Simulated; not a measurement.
# NbNi3, r2SCAN: a self-consistent calculation at fixed positions

Program: an electronic-structure code (development build), plane waves with its own PAW datasets. The cell is a known structure type with other elements put in, at an estimated volume. It was generated, and needn't be a real material.

## Input

Lengths are in Å, energies in eV and positions fractional. Keys for the starting density, mixing and convergence are left out.

```yaml
crystal:
  lattice:
    - [0.0, 3.60487, 0.0]
    - [3.60487, 0.0, 0.0]
    - [1.802435, 1.802435, -3.707334]
  atoms:
    - { symbol: Nb, position: [0.0, 0.0, 0.0] }
    - { symbol: Ni, position: [0.75, 0.25, 0.5] }
    - { symbol: Ni, position: [0.25, 0.75, 0.5] }
    - { symbol: Ni, position: [0.5, 0.5, 0.0] }
kpoints:
  mp_grid: { grid: [6, 6, 5], shift: [0.5, 0.5, 0.5] }
magnetization:
  spin_polarized: false
scf:
  occupations: { method: fermi_dirac }
  lower_state_search: "off"
hamiltonian:
  pseudopotentials: { kind: paw }
  xc: r2scan
basis:
  ecutwfc: 500
```

## Result

- Free energy: -22100.6207 eV per cell, -5525.1552 eV per atom (its zero depends on the PAW datasets)
- Energy extrapolated to zero smearing: -22100.5930 eV per cell
- Valence electrons: 67
- k-points at the start of the run: 54
- Spin: not polarised

Electrons near each atom are the smooth valence density's integral over a sphere (radii in Å: Nb 1.40, Ni 1.38). The spheres may overlap, only waves up to 11 Å⁻¹ are summed, and the values aren't ionic charges.

| Atom | Electrons |
|---|---|
| Nb 1 | 11.63 |
| Ni 2 | 18.07 |
| Ni 3 | 18.07 |
| Ni 4 | 18.10 |

Long-wave Fourier components of the smooth valence density, as the integral over the cell of the density times exp(-iG·r), in electrons:

| h k l | d, Å | Re | Im |
|---|---|---|---|
| 0 0 1 | 3.707 | -6.63 | 0.00 |
| 0 1 0 | 3.242 | -6.82 | 0.00 |
| 0 1 1 | 3.242 | -6.82 | 0.00 |
| 1 0 0 | 3.242 | -6.82 | 0.00 |
| 1 0 1 | 3.242 | -6.82 | 0.00 |
| 1 1 1 | 2.549 | -7.00 | 0.00 |
| 1 -1 0 | 2.549 | -7.00 | 0.00 |
| 1 1 0 | 2.100 | 36.6 | 0.00 |
| 1 1 2 | 2.100 | 36.6 | 0.00 |
| 1 -1 1 | 2.100 | 36.6 | 0.00 |
| 1 -1 -1 | 2.100 | 36.6 | 0.00 |
| 0 1 2 | 2.038 | -6.81 | 0.00 |
| 0 1 -1 | 2.038 | -6.81 | 0.00 |
| 1 0 2 | 2.038 | -6.81 | 0.00 |

This state isn't known to be the ground state. Spin polarisation was switched off, and a magnetic state may lie much lower.
